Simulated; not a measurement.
# Bi2Cm2, PBE: a self-consistent calculation at fixed positions

Program: an electronic-structure code (development build), plane waves with its own PAW datasets. The cell matches entry 1527406 of the Crystallography Open Database, at 1.023 times its volume per atom.

## Input

Lengths are in Å, energies in eV and positions fractional. Keys for the starting density, mixing and convergence are left out.

```yaml
crystal:
  lattice:
    - [0.0, 3.18807712, 3.18807712]
    - [3.18807712, 0.0, 3.18807712]
    - [6.37615424, 6.37615424, 0.0]
  atoms:
    - { symbol: Bi, position: [0.0, 0.0, 0.0] }
    - { symbol: Bi, position: [0.0, 0.0, 0.5] }
    - { symbol: Cm, position: [0.5, 0.5, 0.25] }
    - { symbol: Cm, position: [0.5, 0.5, 0.75] }
kpoints:
  mp_grid: { grid: [5, 5, 3], shift: [0.5, 0.5, 0.0] }
magnetization:
  spin_polarized: true
scf:
  occupations: { method: gaussian, width: 0.0367 }
hamiltonian:
  pseudopotentials: { kind: paw }
  xc: pbe
basis:
  ecutwfc: 420
```

## Result

- Free energy: -57184.6093 eV per cell, -14296.1523 eV per atom (its zero depends on the PAW datasets)
- Energy extrapolated to zero smearing: -57184.6091 eV per cell
- Valence electrons: 66
- k-points at the start of the run: 38 (the crystal's symmetry wasn't imposed)
- Spin: collinear
- Total spin moment of the cell: about 14.0 μB

Electrons near each atom are the smooth valence density's integral over a sphere (radii in Å: Bi 1.40, Cm 1.40). The spheres may overlap, only waves up to 11 Å⁻¹ are summed, and the values aren't ionic charges. The spin moments are the program's own, from other spheres that don't overlap.

| Atom | Electrons | Spin moment, μB |
|---|---|---|
| Bi 1 | 13.09 | -0.06 |
| Bi 2 | 13.09 | -0.06 |
| Cm 3 | 15.32 | 6.79 |
| Cm 4 | 15.32 | 6.79 |

Long-wave Fourier components of the smooth valence density, as its integral over the cell times exp(-iG·r), in electrons:

| h k l | d, Å | Re | Im |
|---|---|---|---|
| 0 1 0 | 3.681 | -3.53 | 0.00 |
| 0 0 2 | 3.681 | -3.52 | 0.00 |
| 1 0 0 | 3.681 | -3.53 | 0.00 |
| 1 1 2 | 3.681 | -3.54 | 0.00 |
| 0 1 2 | 3.188 | 37.1 | 0.00 |
| 1 0 2 | 3.188 | 37.1 | 0.00 |
| 1 1 0 | 3.188 | 37.1 | 0.00 |
| 0 1 -2 | 2.254 | 24.1 | 0.00 |
| 1 -1 0 | 2.254 | 24.1 | 0.00 |
| 1 0 -2 | 2.254 | 24.1 | 0.00 |
| 1 1 4 | 2.254 | 24.1 | 0.00 |
| 1 2 2 | 2.254 | 24.1 | 0.00 |
| 2 1 2 | 2.254 | 24.1 | 0.00 |
| 0 2 2 | 1.923 | -2.35 | 0.00 |

This state isn't known to be the ground state. An open f shell has many self-consistent states, and a run often ends in a higher one.
